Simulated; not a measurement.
# K2Nb2Ag4S8, a composed functional: a self-consistent calculation at fixed positions

Program: an electronic-structure code (development build), plane waves with its own PAW datasets. The cell is a crystal's, with a point defect. It was generated, and needn't be a real material.

## Input

Lengths are in Å, energies in eV and positions fractional. Keys for the starting density, mixing and convergence are left out.

```yaml
crystal:
  lattice:
    - [-7.249926, 0.040532, 0.003826]
    - [-0.002814, 0.032265, 5.469531]
    - [-0.051209, 9.044681, 2.78867]
  atoms:
    - { symbol: K, position: [0.740335, 0.470208, 0.353537] }
    - { symbol: K, position: [0.252246, 0.830386, 0.646018] }
    - { symbol: Nb, position: [0.752649, 0.012806, 0.771799] }
    - { symbol: Ag, position: [0.26168, 0.795096, 0.19338] }
    - { symbol: S, position: [0.756379, 0.662466, 0.980613] }
    - { symbol: S, position: [0.234209, 0.593411, 0.015065] }
    - { symbol: Ag, position: [0.762179, 0.474898, 0.780413] }
    - { symbol: Ag, position: [0.263166, 0.280802, 0.213243] }
    - { symbol: S, position: [0.01136, 0.268703, 0.768432] }
    - { symbol: S, position: [0.972641, 0.070761, 0.21704] }
    - { symbol: S, position: [0.489489, 0.235848, 0.766728] }
    - { symbol: S, position: [0.498402, 0.001308, 0.232208] }
    - { symbol: Nb, position: [0.978922, 0.870364, 0.01758] }
    - { symbol: Ag, position: [0.506195, 0.934825, 0.997912] }
    - { symbol: S, position: [0.737386, 0.8911, 0.555897] }
    - { symbol: S, position: [0.250048, 0.425805, 0.424823] }
kpoints:
  mp_grid: { grid: [3, 4, 2], shift: [0.0, 0.0, 0.5] }
magnetization:
  spin_polarized: false
scf:
  occupations: { method: fermi_dirac }
  lower_state_search: "off"
hamiltonian:
  pseudopotentials: { kind: paw }
  xc:
    exchange: { pbe: { weight: 1.0, kappa: 1.008, mu: 0.2388 } }
    correlation: lyp
basis:
  ecutwfc: 420
```

## Result

- Free energy: -49916.7776 eV per cell, -3119.7986 eV per atom (its zero depends on the PAW datasets)
- Energy extrapolated to zero smearing: -49916.6431 eV per cell
- Valence electrons: 168
- k-points at the start of the run: 12
- Spin: not polarised

Electrons near each atom are the smooth valence density's integral over a sphere (radii in Å: K 1.40, Nb 1.40, Ag 1.40, S 1.32). The spheres may overlap, only waves up to 11 Å⁻¹ are summed, and the values aren't ionic charges.

| Atom | Electrons |
|---|---|
| K 1 | 7.82 |
| K 2 | 7.81 |
| Nb 3 | 11.95 |
| Ag 4 | 18.74 |
| S 5 | 6.04 |
| S 6 | 5.76 |
| Ag 7 | 18.58 |
| Ag 8 | 18.67 |
| S 9 | 5.63 |
| S 10 | 5.37 |
| S 11 | 5.60 |
| S 12 | 5.68 |
| Nb 13 | 11.80 |
| Ag 14 | 18.49 |
| S 15 | 5.35 |
| S 16 | 5.29 |

Long-wave Fourier components of the smooth valence density, as its integral over the cell times exp(-iG·r), in electrons:

| h k l | d, Å | Re | Im |
|---|---|---|---|
| 0 0 1 | 9.028 | 39.0 | -6.50 |
| 1 0 0 | 7.250 | -7.83 | -3.85 |
| 1 0 1 | 5.684 | -55.2 | -0.19 |
| 1 0 -1 | 5.622 | 45.2 | -5.85 |
| 0 1 1 | 5.252 | 20.9 | 11.2 |
| 0 1 0 | 5.217 | 15.8 | 11.0 |
| 0 0 2 | 4.514 | -30.1 | -10.1 |
| 1 1 1 | 4.261 | -4.81 | 3.75 |
| 1 -1 -1 | 4.245 | -12.2 | 7.82 |
| 1 -1 0 | 4.239 | -13.1 | -5.49 |
| 1 1 0 | 4.230 | -7.79 | -7.55 |
| 0 1 2 | 4.072 | 28.4 | 10.0 |
| 0 1 -1 | 4.024 | 15.4 | 18.9 |
| 1 0 2 | 3.851 | -35.9 | 3.23 |

This state isn't known to be the ground state.
